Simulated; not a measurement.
# ZnNiCu2, PBE: a self-consistent calculation at fixed positions

Program: an electronic-structure code (development build), plane waves with its own PAW datasets. The cell is strained, with displaced atoms. It was generated, and needn't be a real material.

## Input

Lengths are in Å, energies in eV and positions fractional. Keys for the starting density, mixing and convergence are left out.

```yaml
crystal:
  lattice:
    - [3.676792, -0.025567, -0.118961]
    - [-0.025567, 3.69367, 0.002441]
    - [-0.118961, 0.002441, 3.518754]
  atoms:
    - { symbol: Zn, position: [0.51697, 0.514305, 0.00415] }
    - { symbol: Ni, position: [0.965503, 0.022361, 0.945109] }
    - { symbol: Cu, position: [0.989563, 0.500949, 0.520086] }
    - { symbol: Cu, position: [0.515174, 0.033207, 0.506538] }
kpoints:
  mp_grid: { grid: [5, 5, 5], shift: [0.5, 0.0, 0.5] }
magnetization:
  spin_polarized: false
scf:
  occupations: { method: fermi_dirac }
  lower_state_search: "off"
hamiltonian:
  pseudopotentials: { kind: paw }
  xc: pbe
basis:
  ecutwfc: 420
```

## Result

- Free energy: -22408.9994 eV per cell, -5602.2498 eV per atom (its zero depends on the PAW datasets)
- Energy extrapolated to zero smearing: -22408.9784 eV per cell
- Valence electrons: 68
- k-points at the start of the run: 63
- Spin: not polarised

Electrons near each atom are the smooth valence density's integral over a sphere (radii in Å: Zn 1.40, Ni 1.38, Cu 1.40). The spheres may overlap, only waves up to 11 Å⁻¹ are summed, and the values aren't ionic charges.

| Atom | Electrons |
|---|---|
| Zn 1 | 11.66 |
| Ni 2 | 17.85 |
| Cu 3 | 18.87 |
| Cu 4 | 18.93 |

Long-wave Fourier components of the smooth valence density, as the integral over the cell of the density times exp(-iG·r), in electrons:

| h k l | d, Å | Re | Im |
|---|---|---|---|
| 0 1 0 | 3.693 | 5.09 | -4.44 |
| 1 0 0 | 3.670 | 5.28 | 6.75 |
| 0 0 1 | 3.513 | -8.05 | 7.31 |
| 1 0 -1 | 2.626 | 5.04 | -4.33 |
| 1 -1 0 | 2.622 | -7.45 | 1.80 |
| 1 1 0 | 2.586 | -6.26 | 2.70 |
| 0 1 1 | 2.546 | 4.90 | 4.97 |
| 0 1 -1 | 2.545 | 3.47 | -1.49 |
| 1 0 1 | 2.458 | 2.80 | 6.49 |
| 1 -1 -1 | 2.151 | 41.4 | 4.40 |
| 1 1 -1 | 2.130 | 40.3 | -4.94 |
| 1 -1 1 | 2.055 | 37.7 | 6.83 |
| 1 1 1 | 2.038 | 38.2 | -1.74 |
| 0 2 0 | 1.847 | 35.5 | -8.20 |

This state isn't known to be the ground state. Spin polarisation was switched off, and a magnetic state may lie much lower.
